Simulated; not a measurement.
# P2NaF6V, r2SCAN: a self-consistent calculation at fixed positions

Program: an electronic-structure code (development build), plane waves with its own PAW datasets. The cell is a known structure type with other elements put in, at an estimated volume. It was generated, and needn't be a real material.

## Input

Lengths are in Å, energies in eV and positions fractional. Keys for the starting density, mixing and convergence are left out.

```yaml
crystal:
  lattice:
    - [0.0, 3.89330725, 3.89330725]
    - [3.89330725, 0.0, 3.89330725]
    - [3.89330725, 3.89330725, 0.0]
  atoms:
    - { symbol: P, position: [0.25, 0.25, 0.25] }
    - { symbol: P, position: [0.75, 0.75, 0.75] }
    - { symbol: Na, position: [0.5, 0.5, 0.5] }
    - { symbol: F, position: [0.76, 0.24, 0.24] }
    - { symbol: F, position: [0.24, 0.76, 0.24] }
    - { symbol: F, position: [0.24, 0.76, 0.76] }
    - { symbol: F, position: [0.76, 0.24, 0.76] }
    - { symbol: F, position: [0.24, 0.24, 0.76] }
    - { symbol: F, position: [0.76, 0.76, 0.24] }
    - { symbol: V, position: [0.0, 0.0, 0.0] }
kpoints:
  mp_grid: { grid: [4, 4, 4], shift: [0.0, 0.0, 0.0] }
magnetization:
  spin_polarized: false
scf:
  occupations: { method: fermi_dirac }
  lower_state_search: "off"
hamiltonian:
  pseudopotentials: { kind: paw }
  xc: r2scan
basis:
  ecutwfc: 500
```

## Result

- Free energy: -10779.0849 eV per cell, -1077.9085 eV per atom (its zero depends on the PAW datasets)
- Energy extrapolated to zero smearing: -10778.9075 eV per cell
- Valence electrons: 74
- k-points at the start of the run: 8
- Spin: not polarised

Electrons near each atom are the smooth valence density's integral over a sphere (radii in Å: P 1.39, Na 1.40, F 0.96, V 1.40). The spheres may overlap, only waves up to 11 Å⁻¹ are summed, and the values aren't ionic charges.

| Atom | Electrons |
|---|---|
| P 1 | 3.69 |
| P 2 | 3.69 |
| Na 3 | 9.27 |
| F 4 | 6.74 |
| F 5 | 6.74 |
| F 6 | 6.74 |
| F 7 | 6.74 |
| F 8 | 6.74 |
| F 9 | 6.74 |
| V 10 | 13.64 |

Long-wave Fourier components of the smooth valence density, as its integral over the cell times exp(-iG·r), in electrons:

| h k l | d, Å | Re | Im |
|---|---|---|---|
| 0 1 0 | 4.496 | 4.82 | 0.00 |
| 1 0 0 | 4.496 | 4.82 | 0.00 |
| 1 1 1 | 4.496 | 4.82 | 0.00 |
| 0 0 1 | 4.496 | 4.82 | 0.00 |
| 1 1 0 | 3.893 | 24.0 | 0.00 |
| 0 1 1 | 3.893 | 24.0 | 0.00 |
| 1 0 1 | 3.893 | 24.0 | 0.00 |
| 1 -1 0 | 2.753 | 6.43 | 0.00 |
| 1 2 1 | 2.753 | 6.43 | 0.00 |
| 2 1 1 | 2.753 | 6.43 | 0.00 |
| 0 1 -1 | 2.753 | 6.43 | 0.00 |
| 1 0 -1 | 2.753 | 6.43 | 0.00 |
| 1 1 2 | 2.753 | 6.43 | 0.00 |
| 2 2 1 | 2.348 | 0.20 | 0.00 |

This state isn't known to be the ground state.
